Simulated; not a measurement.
# Fe2Si4Au4, r2SCAN: a self-consistent calculation at fixed positions

Program: an electronic-structure code (development build), plane waves with its own PAW datasets. The cell is a known structure type with other elements put in, at an estimated volume. It was generated, and needn't be a real material.

## Input

Lengths are in Å, energies in eV and positions fractional. Keys for the starting density, mixing and convergence are left out.

```yaml
crystal:
  lattice:
    - [0.0, 3.912837, 0.0]
    - [4.939648, -1.956418, 0.0]
    - [-0.45707, 1.956418, -8.238736]
  atoms:
    - { symbol: Fe, position: [0.2715, 0.9142, 0.3712] }
    - { symbol: Fe, position: [0.7285, 0.0858, 0.6288] }
    - { symbol: Si, position: [0.3537, 0.2705, 0.5631] }
    - { symbol: Si, position: [0.6463, 0.7295, 0.4369] }
    - { symbol: Si, position: [0.4951, 0.867, 0.8768] }
    - { symbol: Si, position: [0.5049, 0.133, 0.1232] }
    - { symbol: Au, position: [0.99902, 0.67164, 0.6736] }
    - { symbol: Au, position: [0.00098, 0.32836, 0.3264] }
    - { symbol: Au, position: [0.18866, 0.26872, 0.8914] }
    - { symbol: Au, position: [0.81134, 0.73128, 0.1086] }
kpoints:
  mp_grid: { grid: [5, 4, 3], shift: [0.0, 0.5, 0.0] }
magnetization:
  spin_polarized: false
scf:
  occupations: { method: fermi_dirac }
  lower_state_search: "off"
hamiltonian:
  pseudopotentials: { kind: paw }
  xc: r2scan
basis:
  ecutwfc: 500
```

## Result

- Free energy: -64178.6705 eV per cell, -6417.8670 eV per atom (its zero depends on the PAW datasets)
- Energy extrapolated to zero smearing: -64178.5621 eV per cell
- Valence electrons: 124
- k-points at the start of the run: 30
- Spin: not polarised

Electrons near each atom are the smooth valence density's integral over a sphere (radii in Å: Fe 1.40, Si 1.40, Au 1.40). The spheres may overlap, only waves up to 11 Å⁻¹ are summed, and the values aren't ionic charges.

| Atom | Electrons |
|---|---|
| Fe 1 | 16.14 |
| Fe 2 | 16.14 |
| Si 3 | 3.76 |
| Si 4 | 3.76 |
| Si 5 | 3.36 |
| Si 6 | 3.36 |
| Au 7 | 17.87 |
| Au 8 | 17.87 |
| Au 9 | 17.79 |
| Au 10 | 17.79 |

Long-wave Fourier components of the smooth valence density, as its integral over the cell times exp(-iG·r), in electrons:

| h k l | d, Å | Re | Im |
|---|---|---|---|
| 0 0 1 | 8.239 | -11.3 | 0.00 |
| 0 1 0 | 4.932 | 8.22 | 0.00 |
| 0 1 -1 | 4.339 | -14.6 | 0.00 |
| 0 1 1 | 4.132 | -4.81 | 0.00 |
| 0 0 2 | 4.119 | -9.05 | 0.00 |
| 1 -1 1 | 3.567 | 28.4 | 0.00 |
| 1 0 0 | 3.567 | 28.4 | 0.00 |
| 1 0 1 | 3.537 | -4.20 | 0.00 |
| 1 -1 0 | 3.537 | -4.20 | 0.00 |
| 0 1 -2 | 3.252 | -21.4 | 0.00 |
| 0 1 2 | 3.079 | 30.3 | 0.00 |
| 1 0 2 | 3.004 | 30.6 | 0.00 |
| 1 -1 -1 | 3.004 | 30.6 | 0.00 |
| 0 0 3 | 2.746 | 26.3 | 0.00 |

This state isn't known to be the ground state.
